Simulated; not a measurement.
# Cu2P2, PBE +U: a self-consistent calculation at fixed positions

Program: an electronic-structure code (development build), plane waves with its own PAW datasets. The cell is a known structure type with other elements put in, at an estimated volume. It was generated, and needn't be a real material.

## Input

Lengths are in Å, energies in eV and positions fractional. Keys for the starting density, mixing and convergence are left out.

```yaml
crystal:
  lattice:
    - [2.44900214, 2.44900214, 0.0]
    - [-2.44900214, 2.44900214, 0.0]
    - [0.0, 0.0, 4.89800428]
  atoms:
    - { symbol: Cu, position: [0.0, 0.0, 0.0], spin: 2.0 }
    - { symbol: Cu, position: [0.5, 0.5, 0.5], spin: 2.0 }
    - { symbol: P, position: [0.0, 0.0, 0.5] }
    - { symbol: P, position: [0.5, 0.5, 0.0] }
kpoints:
  mp_grid: { grid: [5, 5, 4], shift: [0.5, 0.5, 0.5] }
magnetization:
  spin_polarized: true
scf:
  occupations: { method: fermi_dirac, width: 0.0229 }
hamiltonian:
  pseudopotentials: { kind: paw }
  xc: pbe
  hubbard:
    projectors: all-electron-ortho-atomic
    sites: [{ species: Cu, l: d, u_eff: 3.74 }]
basis:
  ecutwfc: 420
```

## Result

- Free energy: -14759.7332 eV per cell, -3689.9333 eV per atom (its zero depends on the PAW datasets)
- Energy extrapolated to zero smearing: -14759.7328 eV per cell
- Valence electrons: 48
- k-points at the start of the run: 12
- Spin: collinear, with every site's spin moment under 0.01 μB

Electrons near each atom are the smooth valence density's integral over a sphere (radii in Å: Cu 1.40, P 1.39). The spheres may overlap, only waves up to 11 Å⁻¹ are summed, and the values aren't ionic charges.

| Atom | Electrons |
|---|---|
| Cu 1 | 18.71 |
| Cu 2 | 18.71 |
| P 3 | 4.53 |
| P 4 | 4.53 |

Long-wave Fourier components of the smooth valence density, as its integral over the cell times exp(-iG·r), in electrons:

| h k l | d, Å | Re | Im |
|---|---|---|---|
| 0 1 1 | 2.828 | 25.3 | 0.00 |
| 0 1 -1 | 2.828 | 25.3 | 0.00 |
| 1 0 1 | 2.828 | 25.3 | 0.00 |
| 1 0 -1 | 2.828 | 25.3 | 0.00 |
| 0 0 2 | 2.449 | 28.0 | 0.00 |
| 1 1 0 | 2.449 | 28.0 | 0.00 |
| 1 -1 0 | 2.449 | 28.0 | 0.00 |
| 0 2 0 | 1.732 | 20.0 | 0.00 |
| 1 1 2 | 1.732 | 20.0 | 0.00 |
| 1 1 -2 | 1.732 | 20.0 | 0.00 |
| 1 -1 2 | 1.732 | 20.0 | 0.00 |
| 1 -1 -2 | 1.732 | 20.0 | 0.00 |
| 2 0 0 | 1.732 | 20.0 | 0.00 |
| 0 1 3 | 1.477 | 17.2 | 0.00 |

This state isn't known to be the ground state.
